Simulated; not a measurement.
# Pb2Sb2O4Cl2, PBE: a self-consistent calculation at fixed positions

Program: an electronic-structure code (development build), plane waves with its own PAW datasets. The cell is a slab in vacuum. It was generated, and needn't be a real material.

## Input

Lengths are in Å, energies in eV and positions fractional. Keys for the starting density, mixing and convergence are left out.

```yaml
crystal:
  lattice:
    - [8.703683, 0.0, 0.0]
    - [1.8428, -5.331802, 0.0]
    - [0.0, 0.0, 17.74730353]
  atoms:
    - { symbol: Pb, position: [0.398359, 0.299749, 0.4712774] }
    - { symbol: Pb, position: [0.895949, 0.53717, 0.47100471] }
    - { symbol: Sb, position: [0.170376, 0.896382, 0.57081437] }
    - { symbol: Sb, position: [0.559947, 0.698843, 0.59906511] }
    - { symbol: O, position: [0.356655, 0.015465, 0.58400962] }
    - { symbol: O, position: [0.162858, 0.698553, 0.46449258] }
    - { symbol: O, position: [0.389323, 0.572497, 0.58325309] }
    - { symbol: O, position: [0.136345, 0.140501, 0.46746883] }
    - { symbol: Cl, position: [0.539042, 0.727012, 0.40093489] }
    - { symbol: Cl, position: [0.733954, 0.128091, 0.52601321] }
kpoints:
  mp_grid: { grid: [3, 4, 1], shift: [0.0, 0.0, 0.0] }
magnetization:
  spin_polarized: false
scf:
  occupations: { method: fermi_dirac }
hamiltonian:
  pseudopotentials: { kind: paw }
  xc: pbe
basis:
  ecutwfc: 420
```

## Result

- Free energy: -41208.1660 eV per cell, -4120.8166 eV per atom (its zero depends on the PAW datasets)
- Energy extrapolated to zero smearing: -41208.1041 eV per cell
- Valence electrons: 96
- k-points at the start of the run: 7
- Spin: not polarised

Electrons near each atom are the smooth valence density's integral over a sphere (radii in Å: Pb 1.40, Sb 1.40, O 0.95, Cl 1.28). The spheres may overlap, only waves up to 11 Å⁻¹ are summed, and the values aren't ionic charges.

| Atom | Electrons |
|---|---|
| Pb 1 | 11.75 |
| Pb 2 | 11.70 |
| Sb 3 | 13.15 |
| Sb 4 | 13.24 |
| O 5 | 5.69 |
| O 6 | 5.44 |
| O 7 | 5.73 |
| O 8 | 5.43 |
| Cl 9 | 6.11 |
| Cl 10 | 6.16 |

Long-wave Fourier components of the smooth valence density, as its integral over the cell times exp(-iG·r), in electrons:

| h k l | d, Å | Re | Im |
|---|---|---|---|
| 0 0 1 | 17.747 | -86.4 | 10.3 |
| 0 0 2 | 8.874 | 61.7 | -15.8 |
| 1 0 0 | 8.226 | -14.4 | -16.7 |
| 1 0 1 | 7.463 | 14.6 | 8.97 |
| 1 0 -1 | 7.463 | 6.12 | 21.7 |
| 1 0 2 | 6.033 | -7.19 | -0.98 |
| 1 0 -2 | 6.033 | 6.61 | -22.2 |
| 0 0 3 | 5.916 | -31.3 | 14.0 |
| 1 1 0 | 5.341 | 4.36 | -16.3 |
| 0 1 0 | 5.332 | -2.52 | 15.3 |
| 1 1 1 | 5.114 | 3.74 | 19.8 |
| 1 1 -1 | 5.114 | -10.5 | 4.41 |
| 0 1 1 | 5.106 | -5.18 | -5.74 |
| 0 1 -1 | 5.106 | 10.2 | -16.6 |

This state isn't known to be the ground state.
